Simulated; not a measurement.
# V2Mn4O8, PBE +U: a self-consistent calculation at fixed positions

Program: an electronic-structure code (development build), plane waves with its own PAW datasets. The cell is a known structure type with other elements put in, at an estimated volume. It was generated, and needn't be a real material.

## Input

Lengths are in Å, energies in eV and positions fractional. Keys for the starting density, mixing and convergence are left out.

```yaml
crystal:
  lattice:
    - [0.0, 4.2118051, 4.2118051]
    - [4.2118051, 0.0, 4.2118051]
    - [4.2118051, 4.2118051, 0.0]
  atoms:
    - { symbol: V, position: [0.125, 0.125, 0.125], spin: 2.0 }
    - { symbol: V, position: [0.875, 0.875, 0.875], spin: 2.0 }
    - { symbol: Mn, position: [0.5, 0.5, 0.5], spin: 4.5 }
    - { symbol: Mn, position: [0.0, 0.5, 0.5], spin: -4.5 }
    - { symbol: Mn, position: [0.5, 0.5, 0.0], spin: -4.5 }
    - { symbol: Mn, position: [0.5, 0.0, 0.5], spin: -4.5 }
    - { symbol: O, position: [0.2615, 0.2615, 0.2615] }
    - { symbol: O, position: [0.2845, 0.7385, 0.7385] }
    - { symbol: O, position: [0.2615, 0.2615, 0.7155] }
    - { symbol: O, position: [0.7385, 0.2845, 0.7385] }
    - { symbol: O, position: [0.7155, 0.2615, 0.2615] }
    - { symbol: O, position: [0.7385, 0.7385, 0.7385] }
    - { symbol: O, position: [0.2615, 0.7155, 0.2615] }
    - { symbol: O, position: [0.7385, 0.7385, 0.2845] }
kpoints:
  mp_grid: { grid: [4, 4, 4], shift: [0.0, 0.0, 0.0] }
magnetization:
  spin_polarized: true
scf:
  occupations: { method: fermi_dirac }
hamiltonian:
  pseudopotentials: { kind: paw }
  xc: pbe
  hubbard:
    projectors: all-electron-ortho-atomic
    sites:
      - { species: Mn, l: d, u_eff: 4.75 }
      - { species: V, l: d, u_eff: 6.69 }
basis:
  ecutwfc: 420
```

## Result

- Free energy: -25948.3370 eV per cell, -1853.4526 eV per atom (its zero depends on the PAW datasets)
- Energy extrapolated to zero smearing: -25948.2504 eV per cell
- Valence electrons: 134
- k-points at the start of the run: 13
- Spin: collinear
- Total spin moment of the cell: about -22.0 μB

Electrons near each atom are the smooth valence density's integral over a sphere (radii in Å: V 1.40, Mn 1.40, O 0.95). The spheres may overlap, only waves up to 11 Å⁻¹ are summed, and the values aren't ionic charges. The spin moments are the program's own, from other spheres that don't overlap.

| Atom | Electrons | Spin moment, μB |
|---|---|---|
| V 1 | 12.32 | -1.79 |
| V 2 | 12.32 | -1.79 |
| Mn 3 | 14.99 | -3.81 |
| Mn 4 | 14.99 | -3.81 |
| Mn 5 | 14.99 | -3.81 |
| Mn 6 | 14.99 | -3.81 |
| O 7 | 5.79 | 0.06 |
| O 8 | 5.79 | 0.06 |
| O 9 | 5.79 | 0.06 |
| O 10 | 5.79 | 0.06 |
| O 11 | 5.79 | 0.06 |
| O 12 | 5.79 | 0.06 |
| O 13 | 5.79 | 0.06 |
| O 14 | 5.79 | 0.06 |

Long-wave Fourier components of the smooth valence density, as its integral over the cell times exp(-iG·r), in electrons:

| h k l | d, Å | Re | Im |
|---|---|---|---|
| 0 0 1 | 4.863 | -15.2 | 0.00 |
| 0 1 0 | 4.863 | -15.2 | 0.00 |
| 1 0 0 | 4.863 | -15.2 | 0.00 |
| 1 1 1 | 4.863 | 15.2 | 0.00 |
| 0 1 -1 | 2.978 | 17.0 | 0.00 |
| 1 0 -1 | 2.978 | 17.0 | 0.00 |
| 1 1 2 | 2.978 | -17.0 | 0.00 |
| 1 2 1 | 2.978 | -17.0 | 0.00 |
| 1 -1 0 | 2.978 | 17.0 | 0.00 |
| 2 1 1 | 2.978 | -17.0 | 0.00 |
| 0 1 2 | 2.540 | -27.7 | 0.00 |
| 0 2 1 | 2.540 | -27.7 | 0.00 |
| 1 0 2 | 2.540 | -27.7 | 0.00 |
| 1 1 -1 | 2.540 | 27.7 | 0.00 |

This state isn't known to be the ground state.
